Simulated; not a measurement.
# Fe4C4O12, PBE +U: a self-consistent calculation at fixed positions

Program: an electronic-structure code (development build), plane waves with its own PAW datasets. The cell matches entry 9014237 of the Crystallography Open Database, at 1.032 times its volume per atom.

## Input

Lengths are in Å, energies in eV and positions fractional. Keys for the starting density, mixing and convergence are left out.

```yaml
crystal:
  lattice:
    - [0.0, 2.67162782, 9.62064126]
    - [4.62740718, 0.0, 0.0]
    - [0.0, -2.67163793, 4.81032063]
  atoms:
    - { symbol: Fe, position: [0.0, 0.0, 0.0], spin: 4.0 }
    - { symbol: Fe, position: [0.5, 0.5, 0.0], spin: 4.0 }
    - { symbol: Fe, position: [0.0, 0.5, 0.5], spin: 4.0 }
    - { symbol: Fe, position: [0.5, 0.0, 0.5], spin: 4.0 }
    - { symbol: C, position: [0.25, 0.0, 0.25] }
    - { symbol: C, position: [0.75, 0.5, 0.25] }
    - { symbol: C, position: [0.25, 0.5, 0.75] }
    - { symbol: C, position: [0.75, 0.0, 0.75] }
    - { symbol: O, position: [0.25, 0.2779, 0.25] }
    - { symbol: O, position: [0.75, 0.7779, 0.25] }
    - { symbol: O, position: [0.38895, 0.86105, 0.9721] }
    - { symbol: O, position: [0.88895, 0.36105, 0.9721] }
    - { symbol: O, position: [0.11105, 0.86105, 0.5279] }
    - { symbol: O, position: [0.61105, 0.36105, 0.5279] }
    - { symbol: O, position: [0.25, 0.2221, 0.75] }
    - { symbol: O, position: [0.75, 0.7221, 0.75] }
    - { symbol: O, position: [0.11105, 0.63895, 0.0279] }
    - { symbol: O, position: [0.61105, 0.13895, 0.0279] }
    - { symbol: O, position: [0.38895, 0.63895, 0.4721] }
    - { symbol: O, position: [0.88895, 0.13895, 0.4721] }
kpoints:
  mp_grid: { grid: [3, 4, 5], shift: [0.5, 0.5, 0.0] }
magnetization:
  spin_polarized: true
scf:
  occupations: { method: cold, width: 0.1382 }
  lower_state_search: full
hamiltonian:
  pseudopotentials: { kind: paw }
  xc: pbe
  hubbard:
    projectors: all-electron-ortho-atomic
    sites: [{ species: Fe, l: d, u_eff: 1.03 }]
basis:
  ecutwfc: 420
```

## Result

- Free energy: -25726.9932 eV per cell, -1286.3497 eV per atom (its zero depends on the PAW datasets)
- Energy extrapolated to zero smearing: -25726.9932 eV per cell
- Valence electrons: 152
- k-points at the start of the run: 30 (the crystal's symmetry wasn't imposed)
- Spin: collinear
- Total spin moment of the cell: about 0.0 μB

Electrons near each atom are the smooth valence density's integral over a sphere (radii in Å: Fe 1.40, C 1.06, O 0.95). The spheres may overlap, only waves up to 11 Å⁻¹ are summed, and the values aren't ionic charges. The spin moments are the program's own, from other spheres that don't overlap.

| Atom | Electrons | Spin moment, μB |
|---|---|---|
| Fe 1 | 15.62 | -3.32 |
| Fe 2 | 15.63 | -3.32 |
| Fe 3 | 15.62 | 3.32 |
| Fe 4 | 15.63 | 3.32 |
| C 5 | 5.97 | 0.00 |
| C 6 | 5.97 | 0.00 |
| C 7 | 5.97 | 0.00 |
| C 8 | 5.97 | 0.00 |
| O 9 | 6.02 | 0.00 |
| O 10 | 6.02 | 0.00 |
| O 11 | 6.02 | 0.00 |
| O 12 | 6.01 | 0.00 |
| O 13 | 6.01 | 0.00 |
| O 14 | 6.02 | 0.00 |
| O 15 | 6.02 | 0.00 |
| O 16 | 6.02 | 0.00 |
| O 17 | 6.01 | 0.00 |
| O 18 | 6.02 | 0.00 |
| O 19 | 6.02 | 0.00 |
| O 20 | 6.01 | 0.00 |

Long-wave Fourier components of the smooth valence density, as its integral over the cell times exp(-iG·r), in electrons:

| h k l | d, Å | Re | Im |
|---|---|---|---|
| 1 0 0 | 7.007 | 0.02 | 0.00 |
| 1 1 1 | 3.503 | 26.9 | 0.00 |
| 1 -1 1 | 3.503 | 26.9 | 0.00 |
| 2 0 0 | 3.503 | 26.9 | 0.00 |
| 2 1 1 | 3.335 | -0.03 | 0.00 |
| 2 -1 1 | 3.335 | -0.03 | 0.00 |
| 0 1 1 | 2.965 | -0.04 | 0.00 |
| 0 1 -1 | 2.965 | -0.04 | 0.00 |
| 2 1 0 | 2.793 | -0.09 | 0.00 |
| 2 -1 0 | 2.793 | 0.09 | 0.00 |
| 3 0 2 | 2.716 | -0.12 | 0.00 |
| 2 0 2 | 2.681 | 60.2 | 0.00 |
| 3 1 1 | 2.681 | 60.3 | 0.00 |
| 3 -1 1 | 2.681 | 60.3 | 0.00 |

This state isn't known to be the ground state.
